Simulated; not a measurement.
# Pd3Tm, PBE +U: a self-consistent calculation at fixed positions

Program: an electronic-structure code (development build), plane waves with its own PAW datasets. The cell matches entry 1539754 of the Crystallography Open Database, at 1.044 times its volume per atom.

## Input

Lengths are in Å, energies in eV and positions fractional. Keys for the starting density, mixing and convergence are left out.

```yaml
crystal:
  lattice:
    - [4.09681742, 0.0, 0.0]
    - [0.0, 4.09681742, 0.0]
    - [0.0, 0.0, 4.09681742]
  atoms:
    - { symbol: Pd, position: [0.0, 0.5, 0.5], spin: 1.0 }
    - { symbol: Pd, position: [0.5, 0.0, 0.5], spin: 1.0 }
    - { symbol: Pd, position: [0.5, 0.5, 0.0], spin: 1.0 }
    - { symbol: Tm, position: [0.0, 0.0, 0.0], spin: 2.0 }
kpoints:
  mp_grid: { grid: [5, 5, 5], shift: [0.5, 0.5, 0.5] }
magnetization:
  spin_polarized: true
scf:
  occupations: { method: fermi_dirac, width: 0.0768 }
hamiltonian:
  pseudopotentials: { kind: paw }
  xc: pbe
  hubbard:
    projectors: all-electron-ortho-atomic
    sites:
      - { species: Pd, l: d, u_eff: 3.02 }
      - { species: Tm, l: f, u_eff: 7.21 }
basis:
  ecutwfc: 420
```

## Result

- Free energy: -33829.9942 eV per cell, -8457.4986 eV per atom (its zero depends on the PAW datasets)
- Energy extrapolated to zero smearing: -33829.9791 eV per cell
- Valence electrons: 77
- k-points at the start of the run: 63 (the crystal's symmetry wasn't imposed)
- Spin: collinear
- Total spin moment of the cell: about 2.1 μB

Electrons near each atom are the smooth valence density's integral over a sphere (radii in Å: Pd 1.40, Tm 1.40). The spheres may overlap, only waves up to 11 Å⁻¹ are summed, and the values aren't ionic charges. The spin moments are the program's own, from other spheres that don't overlap.

| Atom | Electrons | Spin moment, μB |
|---|---|---|
| Pd 1 | 17.38 | 0.00 |
| Pd 2 | 17.38 | 0.00 |
| Pd 3 | 17.38 | 0.00 |
| Tm 4 | 20.79 | 2.01 |

Long-wave Fourier components of the smooth valence density, as its integral over the cell times exp(-iG·r), in electrons:

| h k l | d, Å | Re | Im |
|---|---|---|---|
| 0 0 1 | 4.097 | 3.88 | 0.00 |
| 0 1 0 | 4.097 | 3.88 | 0.00 |
| 1 0 0 | 4.097 | 3.88 | 0.00 |
| 0 1 1 | 2.897 | 3.85 | 0.00 |
| 0 1 -1 | 2.897 | 3.84 | 0.00 |
| 1 0 1 | 2.897 | 3.84 | 0.00 |
| 1 0 -1 | 2.897 | 3.85 | 0.00 |
| 1 1 0 | 2.897 | 3.85 | 0.00 |
| 1 -1 0 | 2.897 | 3.84 | 0.00 |
| 1 1 1 | 2.365 | 41.0 | 0.00 |
| 1 1 -1 | 2.365 | 41.0 | 0.00 |
| 1 -1 1 | 2.365 | 41.0 | 0.00 |
| 1 -1 -1 | 2.365 | 41.0 | 0.00 |
| 0 0 2 | 2.048 | 34.8 | 0.00 |

This state isn't known to be the ground state. An open f shell has many self-consistent states, and a run often ends in a higher one.
